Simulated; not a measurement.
# BaTiO3, a composed functional: a self-consistent calculation at fixed positions

Program: an electronic-structure code (development build), plane waves with its own PAW datasets. The cell matches entry 1559963 of the Crystallography Open Database, at 0.993 times its volume per atom.

## Input

Lengths are in Å, energies in eV and positions fractional. Keys for the starting density, mixing and convergence are left out.

```yaml
crystal:
  lattice:
    - [4.02549925, 0.0, 0.0]
    - [0.0, 4.02549925, 0.0]
    - [0.0, 0.0, 4.02549925]
  atoms:
    - { symbol: Ba, position: [0.0, 0.0, 0.0] }
    - { symbol: Ti, position: [0.5, 0.5, 0.5], spin: 1.0 }
    - { symbol: O, position: [0.5, 0.5, 0.0] }
    - { symbol: O, position: [0.0, 0.5, 0.5] }
    - { symbol: O, position: [0.5, 0.0, 0.5] }
kpoints:
  mp_grid: { grid: [3, 3, 3], shift: [0, 0, 0] }
magnetization:
  spin_polarized: true
scf:
  occupations: { method: fermi_dirac }
hamiltonian:
  pseudopotentials: { kind: paw }
  xc:
    exchange: pbe
    correlation: pbe
    exx: { coeff: 0.2, omega: 0.191 }
basis:
  ecutwfc: 420
```

## Result

The hybrid ran on the mesh above. Its free energy and density were then corrected to a 5×5×5 mesh, by adding the change that a PBE run showed between the two meshes.

- Free energy: -10162.6188 eV per cell, -2032.5238 eV per atom (its zero depends on the PAW datasets)
- Valence electrons: 40
- k-points at the start of the run: 4
- Spin: collinear, with every site's spin moment under 0.01 μB

Electrons near each atom are the smooth valence density's integral over a sphere (radii in Å: Ba 1.40, Ti 1.40, O 0.95). The spheres may overlap, only waves up to 11 Å⁻¹ are summed, and the values aren't ionic charges.

| Atom | Electrons |
|---|---|
| Ba 1 | 7.43 |
| Ti 2 | 11.51 |
| O 3 | 5.73 |
| O 4 | 5.73 |
| O 5 | 5.73 |

Long-wave Fourier components of the smooth valence density, as its integral over the cell times exp(-iG·r), in electrons:

| h k l | d, Å | Re | Im |
|---|---|---|---|
| 0 0 1 | 4.026 | -8.49 | 0.00 |
| 0 1 0 | 4.026 | -8.49 | 0.00 |
| 1 0 0 | 4.026 | -8.49 | 0.00 |
| 0 1 1 | 2.846 | 5.49 | 0.00 |
| 0 1 -1 | 2.846 | 5.49 | 0.00 |
| 1 0 1 | 2.846 | 5.49 | 0.00 |
| 1 0 -1 | 2.846 | 5.49 | 0.00 |
| 1 1 0 | 2.846 | 5.49 | 0.00 |
| 1 -1 0 | 2.846 | 5.49 | 0.00 |
| 1 1 1 | 2.324 | 7.20 | 0.00 |
| 1 1 -1 | 2.324 | 7.20 | 0.00 |
| 1 -1 1 | 2.324 | 7.20 | 0.00 |
| 1 -1 -1 | 2.324 | 7.20 | 0.00 |
| 0 0 2 | 2.013 | 14.9 | 0.00 |

This state isn't known to be the ground state.
